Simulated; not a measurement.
# CoEuO3, a composed functional: a self-consistent calculation at fixed positions

Program: an electronic-structure code (development build), plane waves with its own PAW datasets. The cell is a known structure type with other elements put in, then strained and with its atoms displaced. It was generated, and needn't be a real material.

## Input

Lengths are in Å, energies in eV and positions fractional. Keys for the starting density, mixing and convergence are left out.

```yaml
crystal:
  lattice:
    - [3.884488, -0.024932, -0.016875]
    - [-0.024932, 3.870056, 0.017181]
    - [-0.016875, 0.017181, 3.842562]
  atoms:
    - { symbol: Co, position: [0.504987, 0.474616, 0.476707] }
    - { symbol: Eu, position: [0.999289, 0.962625, 0.059419] }
    - { symbol: O, position: [0.458516, 0.445353, 0.965993] }
    - { symbol: O, position: [0.01505, 0.515119, 0.510647] }
    - { symbol: O, position: [0.472375, 0.986364, 0.540879] }
kpoints:
  mp_grid: { grid: [5, 5, 5], shift: [0.5, 0.5, 0.0] }
magnetization:
  spin_polarized: false
scf:
  occupations: { method: gaussian, width: 0.0204 }
  lower_state_search: "off"
hamiltonian:
  pseudopotentials: { kind: paw }
  xc: { exchange: pbe, correlation: lyp }
basis:
  ecutwfc: 420
```

## Result

- Free energy: -15585.7216 eV per cell, -3117.1443 eV per atom (its zero depends on the PAW datasets)
- Energy extrapolated to zero smearing: -15585.7213 eV per cell
- Valence electrons: 52
- k-points at the start of the run: 63
- Spin: not polarised

Electrons near each atom are the smooth valence density's integral over a sphere (radii in Å: Co 1.39, Eu 1.40, O 0.95). The spheres may overlap, only waves up to 11 Å⁻¹ are summed, and the values aren't ionic charges.

| Atom | Electrons |
|---|---|
| Co 1 | 17.57 |
| Eu 2 | 14.60 |
| O 3 | 5.65 |
| O 4 | 5.66 |
| O 5 | 5.64 |

Long-wave Fourier components of the smooth valence density, as the integral over the cell of the density times exp(-iG·r), in electrons:

| h k l | d, Å | Re | Im |
|---|---|---|---|
| 1 0 0 | 3.884 | -7.11 | -2.21 |
| 0 1 0 | 3.870 | -7.18 | -0.28 |
| 0 0 1 | 3.842 | -7.92 | -3.53 |
| 1 -1 0 | 2.759 | 16.0 | -5.06 |
| 1 0 -1 | 2.744 | 15.2 | 2.80 |
| 0 1 1 | 2.739 | 16.4 | 0.17 |
| 1 1 0 | 2.724 | 15.5 | 5.70 |
| 1 0 1 | 2.720 | 16.2 | -3.41 |
| 0 1 -1 | 2.715 | 15.0 | 3.02 |
| 1 -1 -1 | 2.255 | 7.21 | 4.93 |
| 1 -1 1 | 2.228 | 5.58 | -3.81 |
| 1 1 1 | 2.222 | 5.99 | -2.09 |
| 1 1 -1 | 2.222 | 4.83 | 6.79 |
| 2 0 0 | 1.942 | 22.9 | 1.31 |

This state isn't known to be the ground state. Spin polarisation was switched off, and a magnetic state may lie much lower.
